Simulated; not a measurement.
# Br6B2, a composed functional: a self-consistent calculation at fixed positions

Program: an electronic-structure code (development build), plane waves with its own PAW datasets. The cell is a crystal's, with a point defect. It was generated, and needn't be a real material.

## Input

Lengths are in Å, energies in eV and positions fractional. Keys for the starting density, mixing and convergence are left out.

```yaml
crystal:
  lattice:
    - [6.474274, -0.01855, 0.040087]
    - [-3.253202, 5.65286, 0.010976]
    - [0.042953, 0.038379, 6.986642]
  atoms:
    - { symbol: Br, position: [0.328223, 0.004193, 0.258542] }
    - { symbol: Br, position: [0.33193, 0.32659, 0.746561] }
    - { symbol: Br, position: [0.984379, 0.344324, 0.225436] }
    - { symbol: B, position: [0.67011, 0.975471, 0.725283] }
    - { symbol: Br, position: [0.630463, 0.640826, 0.253888] }
    - { symbol: Br, position: [0.053582, 0.659524, 0.719896] }
    - { symbol: B, position: [0.353863, 0.666623, 0.212757] }
    - { symbol: Br, position: [0.660254, 0.323496, 0.7673] }
kpoints:
  mp_grid: { grid: [3, 3, 3], shift: [0.0, 0.5, 0.5] }
magnetization:
  spin_polarized: false
scf:
  occupations: { method: fermi_dirac, width: 0.0122 }
  lower_state_search: "off"
hamiltonian:
  pseudopotentials: { kind: paw }
  xc: { exchange: r2scan, correlation: pbe }
basis:
  ecutwfc: 500
```

## Result

- Free energy: -17061.7144 eV per cell, -2132.7143 eV per atom (its zero depends on the PAW datasets)
- Energy extrapolated to zero smearing: -17061.7144 eV per cell
- Valence electrons: 48
- k-points at the start of the run: 14
- Spin: not polarised

Electrons near each atom are the smooth valence density's integral over a sphere (radii in Å: Br 1.40, B 1.15). The spheres may overlap, only waves up to 11 Å⁻¹ are summed, and the values aren't ionic charges.

| Atom | Electrons |
|---|---|
| Br 1 | 5.98 |
| Br 2 | 6.24 |
| Br 3 | 6.00 |
| B 4 | 1.90 |
| Br 5 | 6.16 |
| Br 6 | 6.11 |
| B 7 | 2.36 |
| Br 8 | 6.35 |

Long-wave Fourier components of the smooth valence density, as its integral over the cell times exp(-iG·r), in electrons:

| h k l | d, Å | Re | Im |
|---|---|---|---|
| 0 0 1 | 6.986 | 0.00 | -0.07 |
| 0 1 0 | 5.643 | -7.73 | -3.11 |
| 1 -1 0 | 5.630 | -3.73 | -4.42 |
| 1 0 0 | 5.602 | -3.35 | -2.31 |
| 0 1 1 | 4.414 | 4.17 | -4.61 |
| 1 0 1 | 4.405 | -1.72 | 1.07 |
| 1 -1 1 | 4.395 | 6.25 | 0.19 |
| 1 -1 -1 | 4.372 | -6.54 | 1.67 |
| 0 1 -1 | 4.366 | -5.60 | 1.57 |
| 1 0 -1 | 4.336 | 1.26 | -0.23 |
| 0 0 2 | 3.493 | -23.4 | -2.41 |
| 1 -2 0 | 3.261 | -1.64 | -1.85 |
| 1 1 0 | 3.245 | -2.46 | -1.74 |
| 2 -1 0 | 3.237 | -7.81 | 2.07 |

This state isn't known to be the ground state.
